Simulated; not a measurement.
# Yb2Fe4, PBE: a self-consistent calculation at fixed positions

Program: an electronic-structure code (development build), plane waves with its own PAW datasets. The cell matches entry 1523019 of the Crystallography Open Database, at 0.993 times its volume per atom.

## Input

Lengths are in Å, energies in eV and positions fractional. Keys for the starting density, mixing and convergence are left out.

```yaml
crystal:
  lattice:
    - [0.0, 3.60682786, 3.60682786]
    - [3.60682786, 0.0, 3.60682786]
    - [3.60682786, 3.60682786, 0.0]
  atoms:
    - { symbol: Yb, position: [0.0, 0.0, 0.0] }
    - { symbol: Yb, position: [0.25, 0.25, 0.25] }
    - { symbol: Fe, position: [0.625, 0.625, 0.625] }
    - { symbol: Fe, position: [0.125, 0.625, 0.625] }
    - { symbol: Fe, position: [0.625, 0.625, 0.125] }
    - { symbol: Fe, position: [0.625, 0.125, 0.625] }
kpoints:
  mp_grid: { grid: [4, 4, 4], shift: [0.0, 0.0, 0.0] }
magnetization:
  spin_polarized: true
scf:
  occupations: { method: cold, width: 0.2379 }
hamiltonian:
  pseudopotentials: { kind: paw }
  xc: pbe
basis:
  ecutwfc: 420
```

## Result

- Free energy: -45511.2937 eV per cell, -7585.2156 eV per atom (its zero depends on the PAW datasets)
- Energy extrapolated to zero smearing: -45511.3807 eV per cell
- Valence electrons: 112
- k-points at the start of the run: 8
- Spin: collinear
- Total spin moment of the cell: about 8.5 μB

Electrons near each atom are the smooth valence density's integral over a sphere (radii in Å: Yb 1.40, Fe 1.40). The spheres may overlap, only waves up to 11 Å⁻¹ are summed, and the values aren't ionic charges. The spin moments are the program's own, from other spheres that don't overlap.

| Atom | Electrons | Spin moment, μB |
|---|---|---|
| Yb 1 | 22.24 | 0.32 |
| Yb 2 | 22.24 | 0.32 |
| Fe 3 | 15.76 | 2.07 |
| Fe 4 | 15.76 | 2.07 |
| Fe 5 | 15.76 | 2.07 |
| Fe 6 | 15.76 | 2.07 |

Long-wave Fourier components of the smooth valence density, as its integral over the cell times exp(-iG·r), in electrons:

| h k l | d, Å | Re | Im |
|---|---|---|---|
| 0 0 1 | 4.165 | 0.45 | -0.45 |
| 0 1 0 | 4.165 | 0.45 | -0.45 |
| 1 0 0 | 4.165 | 0.45 | -0.45 |
| 1 1 1 | 4.165 | 0.45 | 0.45 |
| 0 1 -1 | 2.550 | 29.4 | 0.00 |
| 1 0 -1 | 2.550 | 29.4 | 0.00 |
| 1 1 2 | 2.550 | 29.4 | 0.00 |
| 1 2 1 | 2.550 | 29.4 | 0.00 |
| 1 -1 0 | 2.550 | 29.4 | 0.00 |
| 2 1 1 | 2.550 | 29.4 | 0.00 |
| 1 2 2 | 2.175 | 25.7 | -25.7 |
| 2 1 2 | 2.175 | 25.7 | -25.7 |
| 0 1 2 | 2.175 | 25.7 | 25.7 |
| 0 2 1 | 2.175 | 25.7 | 25.7 |

This state isn't known to be the ground state.
